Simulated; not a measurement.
# OsK2F6, PBE +U: a self-consistent calculation at fixed positions

Program: an electronic-structure code (development build), plane waves with its own PAW datasets. The cell is a known structure type with other elements put in, at an estimated volume. It was generated, and needn't be a real material.

## Input

Lengths are in Å, energies in eV and positions fractional. Keys for the starting density, mixing and convergence are left out.

```yaml
crystal:
  lattice:
    - [0.0, 4.12389396, 4.12389396]
    - [4.12389396, 0.0, 4.12389396]
    - [4.12389396, 4.12389396, 0.0]
  symmetry: { detect: false, time_reversal: true }
  atoms:
    - { symbol: Os, position: [0.0, 0.0, 0.0], spin: 4.0 }
    - { symbol: K, position: [0.25, 0.25, 0.25] }
    - { symbol: K, position: [0.75, 0.75, 0.75] }
    - { symbol: F, position: [0.770752117, 0.229247883, 0.229247883] }
    - { symbol: F, position: [0.229247883, 0.770752117, 0.770752117] }
    - { symbol: F, position: [0.229247883, 0.770752117, 0.229247883] }
    - { symbol: F, position: [0.770752117, 0.229247883, 0.770752117] }
    - { symbol: F, position: [0.229247883, 0.229247883, 0.770752117] }
    - { symbol: F, position: [0.770752117, 0.770752117, 0.229247883] }
kpoints:
  mp_grid: { grid: [4, 4, 4], shift: [0.0, 0.0, 0.0] }
magnetization:
  spin_polarized: true
scf:
  occupations: { method: fermi_dirac }
hamiltonian:
  pseudopotentials: { kind: paw }
  xc: pbe
  hubbard:
    projectors: all-electron-ortho-atomic
    sites: [{ species: Os, l: d, u_eff: 3.77 }]
basis:
  ecutwfc: 420
```

## Result

- Free energy: -19310.8739 eV per cell, -2145.6527 eV per atom (its zero depends on the PAW datasets)
- Energy extrapolated to zero smearing: -19310.8738 eV per cell
- Valence electrons: 76
- k-points at the start of the run: 36
- Spin: collinear
- Total spin moment of the cell: about 2.0 μB

Electrons near each atom are the smooth valence density's integral over a sphere (radii in Å: Os 1.40, K 1.40, F 0.96). The spheres may overlap, only waves up to 11 Å⁻¹ are summed, and the values aren't ionic charges. The spin moments are the program's own, from other spheres that don't overlap.

| Atom | Electrons | Spin moment, μB |
|---|---|---|
| Os 1 | 15.95 | 0.97 |
| K 2 | 7.81 | 0.00 |
| K 3 | 7.81 | 0.00 |
| F 4 | 6.77 | 0.06 |
| F 5 | 6.77 | 0.06 |
| F 6 | 6.77 | 0.04 |
| F 7 | 6.77 | 0.04 |
| F 8 | 6.77 | 0.06 |
| F 9 | 6.77 | 0.06 |

Eigenvalues of the Hubbard occupation matrices (spin up; spin down):

- Os 1 5d: 0.35 0.35 0.99 0.99 0.99; 0.22 0.22 0.33 0.33 0.99

Long-wave Fourier components of the smooth valence density, as the integral over the cell of the density times exp(-iG·r), in electrons:

| h k l | d, Å | Re | Im |
|---|---|---|---|
| 0 0 1 | 4.762 | 17.1 | 0.00 |
| 0 1 0 | 4.762 | 17.1 | 0.00 |
| 1 0 0 | 4.762 | 17.1 | 0.00 |
| 1 1 1 | 4.762 | 17.1 | 0.00 |
| 0 1 1 | 4.124 | 11.6 | 0.00 |
| 1 0 1 | 4.124 | 11.4 | 0.00 |
| 1 1 0 | 4.124 | 11.6 | 0.00 |
| 0 1 -1 | 2.916 | 8.41 | 0.00 |
| 1 0 -1 | 2.916 | 8.34 | 0.00 |
| 1 1 2 | 2.916 | 8.41 | 0.00 |
| 1 2 1 | 2.916 | 8.57 | 0.00 |
| 1 -1 0 | 2.916 | 8.39 | 0.00 |
| 2 1 1 | 2.916 | 8.39 | 0.00 |
| 0 1 2 | 2.487 | 6.02 | 0.00 |

This state isn't known to be the ground state.
